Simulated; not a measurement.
# SbO6EuK2, PBE: a self-consistent calculation at fixed positions

Program: an electronic-structure code (development build), plane waves with its own PAW datasets. The cell is a known structure type with other elements put in, at an estimated volume. It was generated, and needn't be a real material.

## Input

Lengths are in Å, energies in eV and positions fractional. Keys for the starting density, mixing and convergence are left out.

```yaml
crystal:
  lattice:
    - [0.0, 4.220834, 4.220834]
    - [4.220834, 0.0, 4.220834]
    - [4.220834, 4.220834, 0.0]
  atoms:
    - { symbol: Sb, position: [0.0, 0.0, 0.0] }
    - { symbol: O, position: [0.765, 0.235, 0.235] }
    - { symbol: O, position: [0.235, 0.765, 0.235] }
    - { symbol: O, position: [0.235, 0.765, 0.765] }
    - { symbol: O, position: [0.765, 0.235, 0.765] }
    - { symbol: O, position: [0.235, 0.235, 0.765] }
    - { symbol: O, position: [0.765, 0.765, 0.235] }
    - { symbol: Eu, position: [0.5, 0.5, 0.5] }
    - { symbol: K, position: [0.25, 0.25, 0.25] }
    - { symbol: K, position: [0.75, 0.75, 0.75] }
kpoints:
  mp_grid: { grid: [4, 4, 4], shift: [0.0, 0.0, 0.0] }
magnetization:
  spin_polarized: false
scf:
  occupations: { method: tetrahedron }
  lower_state_search: "off"
hamiltonian:
  pseudopotentials: { kind: paw }
  xc: pbe
basis:
  ecutwfc: 420
```

## Result

- Free energy: -21727.9200 eV per cell, -2172.7920 eV per atom (its zero depends on the PAW datasets)
- Valence electrons: 86
- k-points at the start of the run: 8
- Spin: not polarised

Electrons near each atom are the smooth valence density's integral over a sphere (radii in Å: Sb 1.40, O 0.95, Eu 1.40, K 1.40). The spheres may overlap, only waves up to 11 Å⁻¹ are summed, and the values aren't ionic charges.

| Atom | Electrons |
|---|---|
| Sb 1 | 13.95 |
| O 2 | 5.64 |
| O 3 | 5.64 |
| O 4 | 5.64 |
| O 5 | 5.64 |
| O 6 | 5.64 |
| O 7 | 5.64 |
| Eu 8 | 14.90 |
| K 9 | 7.86 |
| K 10 | 7.86 |

Long-wave Fourier components of the smooth valence density, as its integral over the cell times exp(-iG·r), in electrons:

| h k l | d, Å | Re | Im |
|---|---|---|---|
| 0 0 1 | 4.874 | 1.61 | 0.00 |
| 0 1 0 | 4.874 | 1.61 | 0.00 |
| 1 0 0 | 4.874 | 1.61 | 0.00 |
| 1 1 1 | 4.874 | 1.61 | 0.00 |
| 0 1 1 | 4.221 | 20.7 | 0.00 |
| 1 0 1 | 4.221 | 20.7 | 0.00 |
| 1 1 0 | 4.221 | 20.7 | 0.00 |
| 0 1 -1 | 2.985 | 19.5 | 0.00 |
| 1 0 -1 | 2.985 | 19.5 | 0.00 |
| 1 1 2 | 2.985 | 19.5 | 0.00 |
| 1 2 1 | 2.985 | 19.5 | 0.00 |
| 1 -1 0 | 2.985 | 19.5 | 0.00 |
| 2 1 1 | 2.985 | 19.5 | 0.00 |
| 0 1 2 | 2.545 | -1.18 | 0.00 |

This state isn't known to be the ground state.
